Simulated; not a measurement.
# TiMg2Li2Ge2, r2SCAN: a self-consistent calculation at fixed positions

Program: an electronic-structure code (development build), plane waves with its own PAW datasets. The cell is a slab in vacuum. It was generated, and needn't be a real material.

## Input

Lengths are in Å, energies in eV and positions fractional. Keys for the starting density, mixing and convergence are left out.

```yaml
crystal:
  lattice:
    - [4.193772, 0.0, 0.0]
    - [1.963784, -3.599827, 0.0]
    - [0.0, 0.0, 22.9357244]
  atoms:
    - { symbol: Ti, position: [0.734513, 0.717888, 0.62939911] }
    - { symbol: Mg, position: [0.69985, 0.745838, 0.47468946] }
    - { symbol: Mg, position: [0.086951, 0.067845, 0.41205802] }
    - { symbol: Li, position: [0.397514, 0.358486, 0.37365137] }
    - { symbol: Li, position: [0.39096, 0.406113, 0.52403593] }
    - { symbol: Ge, position: [0.67268, 0.744902, 0.3706009] }
    - { symbol: Ge, position: [0.109351, 0.078293, 0.52820259] }
kpoints:
  mp_grid: { grid: [5, 5, 1], shift: [0.0, 0.5, 0.0] }
magnetization:
  spin_polarized: false
scf:
  occupations: { method: fermi_dirac }
  lower_state_search: "off"
hamiltonian:
  pseudopotentials: { kind: paw }
  xc: r2scan
efield:
  axis: 3
  dipole_correction: true
  amplitude: -0.09
basis:
  ecutwfc: 500
```

## Result

- Free energy: -15368.6392 eV per cell, -2195.5199 eV per atom (its zero depends on the PAW datasets)
- Energy extrapolated to zero smearing: -15368.5354 eV per cell
- Valence electrons: 66
- k-points at the start of the run: 13
- Spin: not polarised

Electrons near each atom are the smooth valence density's integral over a sphere (radii in Å: Ti 1.40, Mg 1.40, Li 1.40, Ge 1.40). The spheres may overlap, only waves up to 11 Å⁻¹ are summed, and the values aren't ionic charges.

| Atom | Electrons |
|---|---|
| Ti 1 | 10.21 |
| Mg 2 | 9.33 |
| Mg 3 | 9.34 |
| Li 4 | 3.23 |
| Li 5 | 3.22 |
| Ge 6 | 13.24 |
| Ge 7 | 13.12 |

Long-wave Fourier components of the smooth valence density, as its integral over the cell times exp(-iG·r), in electrons:

| h k l | d, Å | Re | Im |
|---|---|---|---|
| 0 0 1 | 22.936 | -54.6 | -7.48 |
| 0 0 2 | 11.468 | 27.6 | 11.1 |
| 0 0 3 | 7.645 | -0.95 | -8.94 |
| 0 0 4 | 5.734 | -11.6 | 2.33 |
| 0 0 5 | 4.587 | 7.27 | 5.40 |
| 0 0 6 | 3.823 | 6.53 | -10.9 |
| 1 0 0 | 3.682 | 3.39 | 11.6 |
| 1 0 1 | 3.635 | -3.89 | -4.64 |
| 1 0 -1 | 3.635 | -5.39 | -9.43 |
| 0 1 0 | 3.600 | 11.3 | 15.3 |
| 1 1 0 | 3.565 | -15.1 | -22.4 |
| 0 1 1 | 3.556 | -9.41 | -12.7 |
| 0 1 -1 | 3.556 | -12.7 | -8.12 |
| 1 1 1 | 3.523 | 7.41 | 20.3 |

This state isn't known to be the ground state.
